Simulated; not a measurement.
# Br2N2Hf2Ge2La2S2, RPBE: a self-consistent calculation at fixed positions

Program: an electronic-structure code (development build), plane waves with its own PAW datasets. The cell is a stack of two films. It was generated, and needn't be a real material.

## Input

Lengths are in Å, energies in eV and positions fractional. Keys for the starting density, mixing and convergence are left out.

```yaml
crystal:
  lattice:
    - [3.771688, 0.100987, -0.034036]
    - [0.233181, 8.544496, -0.018334]
    - [-0.078569, -0.01833, 8.608827]
  atoms:
    - { symbol: Br, position: [0.717059, 0.138351, 0.10765] }
    - { symbol: Br, position: [0.231971, 0.459316, 0.349674] }
    - { symbol: "N", position: [0.729455, 0.760552, 0.115046] }
    - { symbol: "N", position: [0.248103, 0.827217, 0.34714] }
    - { symbol: Hf, position: [0.250469, 0.89854, 0.111233] }
    - { symbol: Hf, position: [0.736322, 0.699285, 0.348692] }
    - { symbol: Ge, position: [0.988905, 0.887178, 0.638449] }
    - { symbol: Ge, position: [0.496307, 0.891137, 0.867879] }
    - { symbol: La, position: [0.475286, 0.162005, 0.636737] }
    - { symbol: La, position: [0.973668, 0.622373, 0.874661] }
    - { symbol: S, position: [0.460304, 0.511515, 0.636715] }
    - { symbol: S, position: [0.989424, 0.269169, 0.870597] }
kpoints:
  mp_grid: { grid: [5, 2, 2], shift: [0.5, 0.5, 0.5] }
magnetization:
  spin_polarized: false
scf:
  occupations: { method: fermi_dirac }
  lower_state_search: "off"
hamiltonian:
  pseudopotentials: { kind: paw }
  xc: rpbe
basis:
  ecutwfc: 420
```

## Result

- Free energy: -60757.7395 eV per cell, -5063.1450 eV per atom (its zero depends on the PAW datasets)
- Energy extrapolated to zero smearing: -60757.6478 eV per cell
- Valence electrons: 138
- k-points at the start of the run: 10
- Spin: not polarised

Electrons near each atom are the smooth valence density's integral over a sphere (radii in Å: Br 1.40, N 1.02, Hf 1.40, Ge 1.40, La 1.40, S 1.32). The spheres may overlap, only waves up to 11 Å⁻¹ are summed, and the values aren't ionic charges.

| Atom | Electrons |
|---|---|
| Br 1 | 6.15 |
| Br 2 | 6.18 |
| N 3 | 4.95 |
| N 4 | 4.87 |
| Hf 5 | 24.29 |
| Hf 6 | 24.06 |
| Ge 7 | 12.85 |
| Ge 8 | 13.28 |
| La 9 | 8.25 |
| La 10 | 8.30 |
| S 11 | 5.30 |
| S 12 | 5.29 |

Long-wave Fourier components of the smooth valence density, as its integral over the cell times exp(-iG·r), in electrons:

| h k l | d, Å | Re | Im |
|---|---|---|---|
| 0 0 1 | 8.608 | 7.72 | -9.68 |
| 0 1 0 | 8.535 | 24.9 | 50.9 |
| 0 1 -1 | 6.072 | -1.91 | -2.11 |
| 0 1 1 | 6.050 | 41.4 | 4.79 |
| 0 0 2 | 4.304 | -9.81 | -0.98 |
| 0 2 0 | 4.268 | -12.6 | 20.4 |
| 0 1 -2 | 3.848 | 16.3 | 24.0 |
| 0 1 2 | 3.837 | -8.32 | -35.8 |
| 0 2 -1 | 3.829 | 10.0 | 3.51 |
| 0 2 1 | 3.818 | 2.77 | 28.7 |
| 1 0 0 | 3.767 | -2.52 | -0.41 |
| 1 1 0 | 3.517 | -10.6 | -14.0 |
| 1 0 -1 | 3.474 | -4.98 | -16.1 |
| 1 0 1 | 3.429 | -1.32 | -12.6 |

This state isn't known to be the ground state.
